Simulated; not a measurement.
# ZnPtC6N6, r2SCAN: a self-consistent calculation at fixed positions

Program: an electronic-structure code (development build), plane waves with its own PAW datasets. The cell matches entry 4100929 of the Crystallography Open Database, at 0.979 times its volume per atom.

## Input

Lengths are in Å, energies in eV and positions fractional. Keys for the starting density, mixing and convergence are left out.

```yaml
crystal:
  lattice:
    - [0.0, 5.22400874, 5.22400874]
    - [5.22400874, 0.0, 5.22400874]
    - [5.22400874, 5.22400874, 0.0]
  atoms:
    - { symbol: Zn, position: [0.5, 0.5, 0.5] }
    - { symbol: Pt, position: [0.0, 0.0, 0.0] }
    - { symbol: C, position: [0.1936, 0.1936, 0.8064] }
    - { symbol: C, position: [0.8064, 0.8064, 0.1936] }
    - { symbol: C, position: [0.8064, 0.1936, 0.1936] }
    - { symbol: C, position: [0.1936, 0.8064, 0.8064] }
    - { symbol: C, position: [0.1936, 0.8064, 0.1936] }
    - { symbol: C, position: [0.8064, 0.1936, 0.8064] }
    - { symbol: "N", position: [0.2966, 0.2966, 0.7034] }
    - { symbol: "N", position: [0.7034, 0.7034, 0.2966] }
    - { symbol: "N", position: [0.7034, 0.2966, 0.2966] }
    - { symbol: "N", position: [0.2966, 0.7034, 0.7034] }
    - { symbol: "N", position: [0.2966, 0.7034, 0.2966] }
    - { symbol: "N", position: [0.7034, 0.2966, 0.7034] }
kpoints:
  mp_grid: { grid: [3, 3, 3], shift: [0.0, 0.0, 0.0] }
magnetization:
  spin_polarized: false
scf:
  occupations: { method: gaussian, width: 0.1902 }
  lower_state_search: "off"
hamiltonian:
  pseudopotentials: { kind: paw }
  xc: r2scan
basis:
  ecutwfc: 500
```

## Result

- Free energy: -19674.8562 eV per cell, -1405.3469 eV per atom (its zero depends on the PAW datasets)
- Energy extrapolated to zero smearing: -19674.8562 eV per cell
- Valence electrons: 84
- k-points at the start of the run: 4
- Spin: not polarised

Electrons near each atom are the smooth valence density's integral over a sphere (radii in Å: Zn 1.40, Pt 1.40, C 1.06, N 1.02). The spheres may overlap, only waves up to 11 Å⁻¹ are summed, and the values aren't ionic charges.

| Atom | Electrons |
|---|---|
| Zn 1 | 11.44 |
| Pt 2 | 17.78 |
| C 3 | 5.02 |
| C 4 | 5.02 |
| C 5 | 5.02 |
| C 6 | 5.02 |
| C 7 | 5.02 |
| C 8 | 5.02 |
| N 9 | 5.56 |
| N 10 | 5.56 |
| N 11 | 5.56 |
| N 12 | 5.56 |
| N 13 | 5.56 |
| N 14 | 5.56 |

Long-wave Fourier components of the smooth valence density, as its integral over the cell times exp(-iG·r), in electrons:

| h k l | d, Å | Re | Im |
|---|---|---|---|
| 0 0 1 | 6.032 | 4.01 | 0.00 |
| 0 1 0 | 6.032 | 4.01 | 0.00 |
| 1 0 0 | 6.032 | 4.01 | 0.00 |
| 1 1 1 | 6.032 | 4.01 | 0.00 |
| 0 1 1 | 5.224 | 43.6 | 0.00 |
| 1 0 1 | 5.224 | 43.6 | 0.00 |
| 1 1 0 | 5.224 | 43.6 | 0.00 |
| 0 1 -1 | 3.694 | 13.8 | 0.00 |
| 1 0 -1 | 3.694 | 13.8 | 0.00 |
| 1 1 2 | 3.694 | 13.8 | 0.00 |
| 1 -1 0 | 3.694 | 13.8 | 0.00 |
| 1 2 1 | 3.694 | 13.8 | 0.00 |
| 2 1 1 | 3.694 | 13.8 | 0.00 |
| 0 1 2 | 3.150 | 3.12 | 0.00 |

This state isn't known to be the ground state.
